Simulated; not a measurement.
# Ca2Se2, a composed functional: a self-consistent calculation at fixed positions

Program: an electronic-structure code (development build), plane waves with its own PAW datasets. The cell is disordered. It was generated, and needn't be a real material.

## Input

Lengths are in Å, energies in eV and positions fractional. Keys for the starting density, mixing and convergence are left out.

```yaml
crystal:
  lattice:
    - [4.142809, 0.431058, 0.065039]
    - [0.711033, 5.356739, 0.030272]
    - [-0.602655, -0.543002, 4.815931]
  atoms:
    - { symbol: Ca, position: [0.337448, 0.268014, 0.684773] }
    - { symbol: Ca, position: [0.922758, 0.117046, 0.147251] }
    - { symbol: Se, position: [0.229032, 0.579677, 0.216726] }
    - { symbol: Se, position: [0.609806, 0.709658, 0.891191] }
kpoints:
  mp_grid: { grid: [5, 4, 4], shift: [0.0, 0.5, 0.0] }
magnetization:
  spin_polarized: false
scf:
  occupations: { method: fermi_dirac }
  lower_state_search: "off"
hamiltonian:
  pseudopotentials: { kind: paw }
  xc:
    exchange: { pbe: { weight: 1.0, kappa: 0.665, mu: 0.2723 } }
    correlation: { pbe: { weight: 1.0, beta: 0.0427 } }
basis:
  ecutwfc: 420
```

## Result

- Free energy: -14665.4410 eV per cell, -3666.3603 eV per atom (its zero depends on the PAW datasets)
- Energy extrapolated to zero smearing: -14665.3875 eV per cell
- Valence electrons: 52
- k-points at the start of the run: 40
- Spin: not polarised

Electrons near each atom are the smooth valence density's integral over a sphere (radii in Å: Ca 1.40, Se 1.40). The spheres may overlap, only waves up to 11 Å⁻¹ are summed, and the values aren't ionic charges.

| Atom | Electrons |
|---|---|
| Ca 1 | 8.53 |
| Ca 2 | 8.50 |
| Se 3 | 15.06 |
| Se 4 | 15.00 |

Long-wave Fourier components of the smooth valence density, as its integral over the cell times exp(-iG·r), in electrons:

| h k l | d, Å | Re | Im |
|---|---|---|---|
| 0 1 0 | 5.230 | -10.9 | 7.21 |
| 0 0 1 | 4.827 | 14.9 | -3.76 |
| 1 0 0 | 4.033 | -5.65 | -7.16 |
| 0 1 -1 | 3.731 | -1.99 | 6.23 |
| 1 1 0 | 3.604 | 0.40 | 2.77 |
| 0 1 1 | 3.388 | -0.69 | 13.9 |
| 1 0 -1 | 3.248 | 6.72 | 21.1 |
| 1 1 -1 | 3.122 | -9.93 | 7.58 |
| 1 0 1 | 2.961 | -10.5 | -6.76 |
| 1 -1 0 | 2.897 | 9.21 | 17.8 |
| 1 1 1 | 2.700 | 13.1 | -21.0 |
| 0 2 0 | 2.615 | -7.63 | -16.7 |
| 1 -1 -1 | 2.499 | -5.37 | -3.56 |
| 1 -1 1 | 2.469 | 13.3 | 22.2 |

This state isn't known to be the ground state.
